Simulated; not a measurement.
# Cs2I2Ag2BrCl, PBE: a self-consistent calculation at fixed positions

Program: an electronic-structure code (development build), plane waves with its own PAW datasets. The cell is a crystal's, with a point defect. It was generated, and needn't be a real material.

## Input

Lengths are in Å, energies in eV and positions fractional. Keys for the starting density, mixing and convergence are left out.

```yaml
crystal:
  lattice:
    - [4.718145, 0.002235, 0.031179]
    - [2.35545, -7.61603, -0.070877]
    - [-0.049296, -0.084343, -7.487328]
  atoms:
    - { symbol: Cs, position: [0.402138, 0.209011, 0.245428] }
    - { symbol: Cs, position: [0.606094, 0.798298, 0.750218] }
    - { symbol: I, position: [0.308096, 0.400127, 0.742384] }
    - { symbol: I, position: [0.711233, 0.596473, 0.253433] }
    - { symbol: Ag, position: [0.873967, 0.234969, 0.748927] }
    - { symbol: Ag, position: [0.116999, 0.76338, 0.253097] }
    - { symbol: Br, position: [0.986673, 0.004506, 0.489194] }
    - { symbol: Cl, position: [0.997928, 0.011685, 0.003529] }
kpoints:
  mp_grid: { grid: [4, 3, 3], shift: [0.5, 0.5, 0.0] }
magnetization:
  spin_polarized: false
scf:
  occupations: { method: fermi_dirac, width: 0.0201 }
  lower_state_search: "off"
hamiltonian:
  pseudopotentials: { kind: paw }
  xc: pbe
basis:
  ecutwfc: 420
```

## Result

- Free energy: -45418.9992 eV per cell, -5677.3749 eV per atom (its zero depends on the PAW datasets)
- Energy extrapolated to zero smearing: -45418.9992 eV per cell
- Valence electrons: 104
- k-points at the start of the run: 18
- Spin: not polarised

Electrons near each atom are the smooth valence density's integral over a sphere (radii in Å: Cs 1.40, I 1.40, Ag 1.40, Br 1.40, Cl 1.28). The spheres may overlap, only waves up to 11 Å⁻¹ are summed, and the values aren't ionic charges.

| Atom | Electrons |
|---|---|
| Cs 1 | 6.71 |
| Cs 2 | 6.70 |
| I 3 | 15.18 |
| I 4 | 15.17 |
| Ag 5 | 18.11 |
| Ag 6 | 18.10 |
| Br 7 | 6.21 |
| Cl 8 | 6.26 |

Long-wave Fourier components of the smooth valence density, as its integral over the cell times exp(-iG·r), in electrons:

| h k l | d, Å | Re | Im |
|---|---|---|---|
| 0 1 0 | 7.616 | -5.62 | -1.01 |
| 0 0 1 | 7.485 | -1.10 | -0.58 |
| 0 1 1 | 5.400 | 38.7 | -0.29 |
| 0 1 -1 | 5.279 | -36.2 | -0.55 |
| 1 0 0 | 4.508 | 16.2 | 1.81 |
| 1 1 0 | 4.506 | 17.0 | 1.57 |
| 1 0 -1 | 3.895 | 2.81 | 2.30 |
| 1 1 -1 | 3.870 | -1.13 | -2.07 |
| 1 1 1 | 3.850 | 1.90 | 0.29 |
| 1 0 1 | 3.829 | -1.91 | -2.16 |
| 0 2 0 | 3.808 | -19.4 | -0.70 |
| 0 0 2 | 3.743 | -52.6 | -0.15 |
| 1 -1 0 | 3.457 | 11.2 | -0.93 |
| 1 2 0 | 3.455 | 12.4 | -2.01 |

This state isn't known to be the ground state.
